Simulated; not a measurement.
# Fe2O5Sr3Cr2, PBE +U: a self-consistent calculation at fixed positions

Program: an electronic-structure code (development build), plane waves with its own PAW datasets. The cell is a known structure type with other elements put in, then strained and with its atoms displaced. It was generated, and needn't be a real material.

## Input

Lengths are in Å, energies in eV and positions fractional. Keys for the starting density, mixing and convergence are left out.

```yaml
crystal:
  lattice:
    - [-0.072774, 3.800211, 0.056363]
    - [3.753403, -0.072774, -0.03042]
    - [1.938062, 1.682611, -12.146302]
  atoms:
    - { symbol: Fe, position: [0.443667, 0.420774, 0.139286], spin: 4.0 }
    - { symbol: Fe, position: [0.555292, 0.569225, 0.843736], spin: -4.0 }
    - { symbol: O, position: [0.07171, 0.568486, 0.832054] }
    - { symbol: O, position: [0.559202, 0.121928, 0.829837] }
    - { symbol: O, position: [0.923678, 0.413579, 0.158251] }
    - { symbol: O, position: [0.423238, 0.90348, 0.167054] }
    - { symbol: Sr, position: [0.137929, 0.15217, 0.706355] }
    - { symbol: Sr, position: [0.865626, 0.85925, 0.293105] }
    - { symbol: Cr, position: [0.282258, 0.274964, 0.402101], spin: -3.0 }
    - { symbol: Cr, position: [0.710201, 0.725394, 0.600958], spin: 3.0 }
    - { symbol: Sr, position: [0.000269, 0.999993, 0.00464] }
    - { symbol: O, position: [0.483843, 0.487006, 0.000409] }
kpoints:
  mp_grid: { grid: [5, 5, 2], shift: [0.0, 0.0, 0.0] }
magnetization:
  spin_polarized: true
scf:
  occupations: { method: fermi_dirac, width: 0.0342 }
hamiltonian:
  pseudopotentials: { kind: paw }
  xc: pbe
  hubbard:
    sites:
      - { species: Cr, l: d, u_eff: 3.9 }
      - { species: Fe, l: d, u_eff: 4.06 }
    projectors: all-electron-ortho-atomic
basis:
  ecutwfc: 420
```

## Result

- Free energy: -29179.5471 eV per cell, -2431.6289 eV per atom (its zero depends on the PAW datasets)
- Energy extrapolated to zero smearing: -29179.5412 eV per cell
- Valence electrons: 120
- k-points at the start of the run: 26
- Spin: collinear
- Total spin moment of the cell: about 1.0 μB

Electrons near each atom are the smooth valence density's integral over a sphere (radii in Å: Fe 1.40, O 0.95, Sr 1.40, Cr 1.40). The spheres may overlap, only waves up to 11 Å⁻¹ are summed, and the values aren't ionic charges. The spin moments are the program's own, from other spheres that don't overlap.

| Atom | Electrons | Spin moment, μB |
|---|---|---|
| Fe 1 | 17.12 | 3.30 |
| Fe 2 | 16.98 | -2.65 |
| O 3 | 5.76 | -0.01 |
| O 4 | 5.82 | -0.03 |
| O 5 | 5.78 | 0.12 |
| O 6 | 5.78 | 0.13 |
| Sr 7 | 8.36 | 0.07 |
| Sr 8 | 8.31 | -0.09 |
| Cr 9 | 12.98 | -4.31 |
| Cr 10 | 12.99 | 4.30 |
| Sr 11 | 8.12 | 0.00 |
| O 12 | 5.87 | 0.16 |

Long-wave Fourier components of the smooth valence density, as its integral over the cell times exp(-iG·r), in electrons:

| h k l | d, Å | Re | Im |
|---|---|---|---|
| 0 0 1 | 12.154 | 18.8 | 1.17 |
| 0 0 2 | 6.077 | -11.4 | -1.93 |
| 0 0 3 | 4.051 | -17.5 | -5.83 |
| 1 0 0 | 3.768 | -19.9 | -1.15 |
| 1 0 1 | 3.735 | -21.5 | -2.23 |
| 0 1 1 | 3.716 | -23.3 | -4.06 |
| 0 1 0 | 3.699 | -18.8 | -2.44 |
| 1 0 -1 | 3.477 | -0.80 | 0.65 |
| 0 1 2 | 3.424 | 5.63 | -1.52 |
| 1 0 2 | 3.400 | 7.21 | -0.81 |
| 0 1 -1 | 3.384 | -1.57 | 0.55 |
| 0 0 4 | 3.038 | -29.3 | -4.85 |
| 1 0 -2 | 3.036 | -6.82 | -1.71 |
| 0 1 3 | 2.992 | -4.05 | 4.18 |

This state isn't known to be the ground state.
